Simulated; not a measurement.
# Th6Ge4, a composed functional: a self-consistent calculation at fixed positions

Program: an electronic-structure code (development build), plane waves with its own PAW datasets. The cell is strained, with displaced atoms. It was generated, and needn't be a real material.

## Input

Lengths are in Å, energies in eV and positions fractional. Keys for the starting density, mixing and convergence are left out.

```yaml
crystal:
  lattice:
    - [7.979815, 0.013937, 0.051129]
    - [0.013937, 7.852906, -0.014375]
    - [0.02697, -0.007583, 4.32692]
  atoms:
    - { symbol: Th, position: [0.00537, 0.998524, 0.009307] }
    - { symbol: Th, position: [0.519522, 0.464411, 0.993087] }
    - { symbol: Th, position: [0.173367, 0.685564, 0.519163] }
    - { symbol: Th, position: [0.326636, 0.179785, 0.460993] }
    - { symbol: Th, position: [0.803751, 0.288426, 0.522568] }
    - { symbol: Th, position: [0.672828, 0.797802, 0.562764] }
    - { symbol: Ge, position: [0.378397, 0.923452, 0.976832] }
    - { symbol: Ge, position: [0.09822, 0.376446, 0.007119] }
    - { symbol: Ge, position: [0.620148, 0.109271, 0.020742] }
    - { symbol: Ge, position: [0.900566, 0.627939, 0.975248] }
kpoints:
  mp_grid: { grid: [3, 3, 4], shift: [0.0, 0.0, 0.5] }
magnetization:
  spin_polarized: false
scf:
  occupations: { method: cold, width: 0.1597 }
  lower_state_search: "off"
hamiltonian:
  pseudopotentials: { kind: paw }
  xc: { exchange: { b88: 0.61, pbe: 0.39 }, correlation: lda }
basis:
  ecutwfc: 420
```

## Result

- Free energy: -97576.2006 eV per cell, -9757.6201 eV per atom (its zero depends on the PAW datasets)
- Energy extrapolated to zero smearing: -97576.2047 eV per cell
- Valence electrons: 128
- k-points at the start of the run: 18
- Spin: not polarised

Electrons near each atom are the smooth valence density's integral over a sphere (radii in Å: Th 1.40, Ge 1.40). The spheres may overlap, only waves up to 11 Å⁻¹ are summed, and the values aren't ionic charges.

| Atom | Electrons |
|---|---|
| Th 1 | 8.70 |
| Th 2 | 8.67 |
| Th 3 | 8.56 |
| Th 4 | 8.65 |
| Th 5 | 8.64 |
| Th 6 | 8.58 |
| Ge 7 | 13.26 |
| Ge 8 | 13.12 |
| Ge 9 | 13.34 |
| Ge 10 | 13.21 |

Long-wave Fourier components of the smooth valence density, as its integral over the cell times exp(-iG·r), in electrons:

| h k l | d, Å | Re | Im |
|---|---|---|---|
| 1 0 0 | 7.979 | 1.04 | 1.47 |
| 0 1 0 | 7.853 | 4.48 | -4.18 |
| 1 1 0 | 5.607 | -17.5 | 2.17 |
| 1 -1 0 | 5.587 | -17.6 | -6.60 |
| 0 0 1 | 4.327 | 33.3 | 4.12 |
| 2 0 0 | 3.990 | 5.25 | -3.05 |
| 0 2 0 | 3.926 | 1.54 | -1.82 |
| 1 0 1 | 3.824 | -0.09 | 0.85 |
| 0 1 -1 | 3.795 | 8.97 | -1.13 |
| 0 1 1 | 3.784 | -3.88 | -4.20 |
| 1 0 -1 | 3.784 | 5.20 | -0.12 |
| 2 1 0 | 3.562 | -15.1 | 3.61 |
| 2 -1 0 | 3.552 | 7.75 | 4.01 |
| 1 2 0 | 3.528 | 8.59 | -6.02 |

This state isn't known to be the ground state.
